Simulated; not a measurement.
# RbF3Cu, a composed functional: a self-consistent calculation at fixed positions

Program: an electronic-structure code (development build), plane waves with its own PAW datasets. The cell is a known structure type with other elements put in, at an estimated volume. It was generated, and needn't be a real material.

## Input

Lengths are in Å, energies in eV and positions fractional. Keys for the starting density, mixing and convergence are left out.

```yaml
crystal:
  lattice:
    - [4.240624, 0.0, 0.0]
    - [0.0, 4.240624, 0.0]
    - [0.0, 0.0, 4.240624]
  atoms:
    - { symbol: Rb, position: [0.0, 0.0, 0.0] }
    - { symbol: F, position: [0.5, 0.5, 0.0] }
    - { symbol: F, position: [0.0, 0.5, 0.5] }
    - { symbol: F, position: [0.5, 0.0, 0.5] }
    - { symbol: Cu, position: [0.5, 0.5, 0.5], spin: 1.0 }
kpoints:
  mp_grid: { grid: [4, 4, 4], shift: [0, 0, 0] }
magnetization:
  spin_polarized: true
scf:
  occupations: { method: gaussian, width: 0.0592 }
hamiltonian:
  pseudopotentials: { kind: paw }
  xc: { preset: r2scan0, exx: 0.108 }
basis:
  ecutwfc: 500
```

## Result

- Free energy: -12339.6821 eV per cell, -2467.9364 eV per atom (its zero depends on the PAW datasets)
- Energy extrapolated to zero smearing: -12339.6821 eV per cell
- Valence electrons: 49
- k-points at the start of the run: 10
- Spin: collinear
- Total spin moment of the cell: about 1.0 μB

Electrons near each atom are the smooth valence density's integral over a sphere (radii in Å: Rb 1.40, F 0.96, Cu 1.40). The spheres may overlap, only waves up to 11 Å⁻¹ are summed, and the values aren't ionic charges. The spin moments are the program's own, from other spheres that don't overlap.

| Atom | Electrons | Spin moment, μB |
|---|---|---|
| Rb 1 | 7.49 | 0.00 |
| F 2 | 6.72 | 0.02 |
| F 3 | 6.72 | 0.02 |
| F 4 | 6.71 | 0.08 |
| Cu 5 | 18.10 | 0.87 |

Long-wave Fourier components of the smooth valence density, as its integral over the cell times exp(-iG·r), in electrons:

| h k l | d, Å | Re | Im |
|---|---|---|---|
| 0 0 1 | 4.241 | -16.5 | 0.00 |
| 0 1 0 | 4.241 | -16.6 | 0.00 |
| 1 0 0 | 4.241 | -16.5 | 0.00 |
| 0 1 1 | 2.999 | 13.0 | 0.00 |
| 0 1 -1 | 2.999 | 13.0 | 0.00 |
| 1 0 1 | 2.999 | 12.9 | 0.00 |
| 1 0 -1 | 2.999 | 12.9 | 0.00 |
| 1 1 0 | 2.999 | 13.0 | 0.00 |
| 1 -1 0 | 2.999 | 13.0 | 0.00 |
| 1 1 1 | 2.448 | 4.57 | 0.00 |
| 1 1 -1 | 2.448 | 4.57 | 0.00 |
| 1 -1 1 | 2.448 | 4.57 | 0.00 |
| 1 -1 -1 | 2.448 | 4.57 | 0.00 |
| 0 0 2 | 2.120 | 26.8 | 0.00 |

This state isn't known to be the ground state.
